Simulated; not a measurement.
# Cr2O6Ba2, PBE: a self-consistent calculation at fixed positions

Program: an electronic-structure code (development build), plane waves with its own PAW datasets. The cell is a known structure type with other elements put in, at an estimated volume. It was generated, and needn't be a real material.

## Input

Lengths are in Å, energies in eV and positions fractional. Keys for the starting density, mixing and convergence are left out.

```yaml
crystal:
  lattice:
    - [0.0, 3.90526962, 3.90526962]
    - [3.90526962, 0.0, 3.90526962]
    - [3.90526962, 3.90526962, 0.0]
  atoms:
    - { symbol: Cr, position: [0.0, 0.0, 0.0], spin: 2.0 }
    - { symbol: Cr, position: [0.5, 0.5, 0.5], spin: -2.0 }
    - { symbol: O, position: [0.75, 0.25, 0.25] }
    - { symbol: O, position: [0.25, 0.75, 0.75] }
    - { symbol: O, position: [0.25, 0.75, 0.25] }
    - { symbol: O, position: [0.75, 0.25, 0.75] }
    - { symbol: O, position: [0.25, 0.25, 0.75] }
    - { symbol: O, position: [0.75, 0.75, 0.25] }
    - { symbol: Ba, position: [0.25, 0.25, 0.25] }
    - { symbol: Ba, position: [0.75, 0.75, 0.75] }
kpoints:
  mp_grid: { grid: [4, 4, 4], shift: [0.0, 0.0, 0.0] }
magnetization:
  spin_polarized: true
scf:
  occupations: { method: fermi_dirac }
hamiltonian:
  pseudopotentials: { kind: paw }
  xc: pbe
basis:
  ecutwfc: 420
```

## Result

- Free energy: -22067.4376 eV per cell, -2206.7438 eV per atom (its zero depends on the PAW datasets)
- Energy extrapolated to zero smearing: -22067.3216 eV per cell
- Valence electrons: 84
- k-points at the start of the run: 8
- Spin: collinear
- Total spin moment of the cell: about 0.0 μB

Electrons near each atom are the smooth valence density's integral over a sphere (radii in Å: Cr 1.40, O 0.95, Ba 1.40). The spheres may overlap, only waves up to 11 Å⁻¹ are summed, and the values aren't ionic charges. The spin moments are the program's own, from other spheres that don't overlap.

| Atom | Electrons | Spin moment, μB |
|---|---|---|
| Cr 1 | 14.30 | 1.45 |
| Cr 2 | 14.30 | -1.45 |
| O 3 | 5.69 | 0.00 |
| O 4 | 5.69 | 0.00 |
| O 5 | 5.69 | 0.00 |
| O 6 | 5.69 | 0.00 |
| O 7 | 5.69 | 0.00 |
| O 8 | 5.69 | 0.00 |
| Ba 9 | 7.50 | 0.00 |
| Ba 10 | 7.50 | 0.00 |

Long-wave Fourier components of the smooth valence density, as the integral over the cell of the density times exp(-iG·r), in electrons:

| h k l | d, Å | Re | Im |
|---|---|---|---|
| 0 1 1 | 3.905 | 21.1 | 0.00 |
| 1 0 1 | 3.905 | 21.1 | 0.00 |
| 1 1 0 | 3.905 | 21.1 | 0.00 |
| 0 1 -1 | 2.761 | 14.7 | 0.00 |
| 1 0 -1 | 2.761 | 14.7 | 0.00 |
| 1 1 2 | 2.761 | 14.7 | 0.00 |
| 1 2 1 | 2.761 | 14.7 | 0.00 |
| 1 -1 0 | 2.761 | 14.7 | 0.00 |
| 2 1 1 | 2.761 | 14.7 | 0.00 |
| 0 0 2 | 2.255 | -9.59 | 0.00 |
| 0 2 0 | 2.255 | -9.59 | 0.00 |
| 2 0 0 | 2.255 | -9.59 | 0.00 |
| 2 2 2 | 2.255 | -9.59 | 0.00 |
| 0 2 2 | 1.953 | 31.8 | 0.00 |

This state isn't known to be the ground state.
